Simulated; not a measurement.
# ZrH2S3, PBEsol: a self-consistent calculation at fixed positions

Program: an electronic-structure code (development build), plane waves with its own PAW datasets. The system is an isolated atom, molecule or cluster in a periodic box.

## Input

Lengths are in Å, energies in eV and positions fractional. Keys for the starting density, mixing and convergence are left out.

```yaml
crystal:
  lattice:
    - [12.997186, 0.0, 0.0]
    - [0.0, 11.131774, 0.0]
    - [0.0, 0.0, 11.657223]
  atoms:
    - { symbol: Zr, position: [0.503400909, 0.489015344, 0.439109959] }
    - { symbol: H, position: [0.53560005, 0.640725046, 0.386698022] }
    - { symbol: H, position: [0.461769225, 0.359274954, 0.343080663] }
    - { symbol: S, position: [0.514693865, 0.440989887, 0.656919337] }
    - { symbol: S, position: [0.307710287, 0.543972516, 0.475331194] }
    - { symbol: S, position: [0.692289713, 0.44059838, 0.424971519] }
kpoints:
  mp_grid: { grid: [1, 1, 1], shift: [0.0, 0.0, 0.0] }
magnetization:
  spin_polarized: false
scf:
  occupations: { method: methfessel_paxton, width: 0.0249 }
  lower_state_search: "off"
hamiltonian:
  pseudopotentials: { kind: paw }
  xc: pbesol
basis:
  ecutwfc: 420
```

## Result

- Free energy: -6808.9024 eV per cell, -1134.8171 eV per atom (its zero depends on the PAW datasets)
- Energy extrapolated to zero smearing: -6808.9024 eV per cell
- Valence electrons: 32
- k-points at the start of the run: 1
- Spin: not polarised

Electrons near each atom are the smooth valence density's integral over a sphere (radii in Å: Zr 1.40, H 0.66, S 1.32). The spheres may overlap, only waves up to 11 Å⁻¹ are summed, and the values aren't ionic charges.

| Atom | Electrons |
|---|---|
| Zr 1 | 9.97 |
| H 2 | 0.62 |
| H 3 | 0.60 |
| S 4 | 4.87 |
| S 5 | 4.89 |
| S 6 | 4.95 |

Long-wave Fourier components of the smooth valence density, as its integral over the cell times exp(-iG·r), in electrons:

| h k l | d, Å | Re | Im |
|---|---|---|---|
| 1 0 0 | 12.997 | -23.0 | 0.76 |
| 0 0 1 | 11.657 | -25.5 | -4.37 |
| 0 1 0 | 11.132 | -28.3 | -3.34 |
| 1 0 1 | 8.678 | 18.9 | 2.04 |
| 1 0 -1 | 8.678 | 16.6 | -2.12 |
| 1 1 0 | 8.455 | 23.4 | 2.33 |
| 1 -1 0 | 8.455 | 17.3 | -3.38 |
| 0 1 1 | 8.051 | 23.3 | 5.58 |
| 0 1 -1 | 8.051 | 22.3 | -1.82 |
| 1 1 1 | 6.844 | -20.5 | -3.98 |
| 1 1 -1 | 6.844 | -16.7 | 0.58 |
| 1 -1 1 | 6.844 | -13.3 | 0.38 |
| 1 -1 -1 | 6.844 | -13.0 | 2.61 |
| 2 0 0 | 6.499 | 8.89 | -1.32 |

This state isn't known to be the ground state.
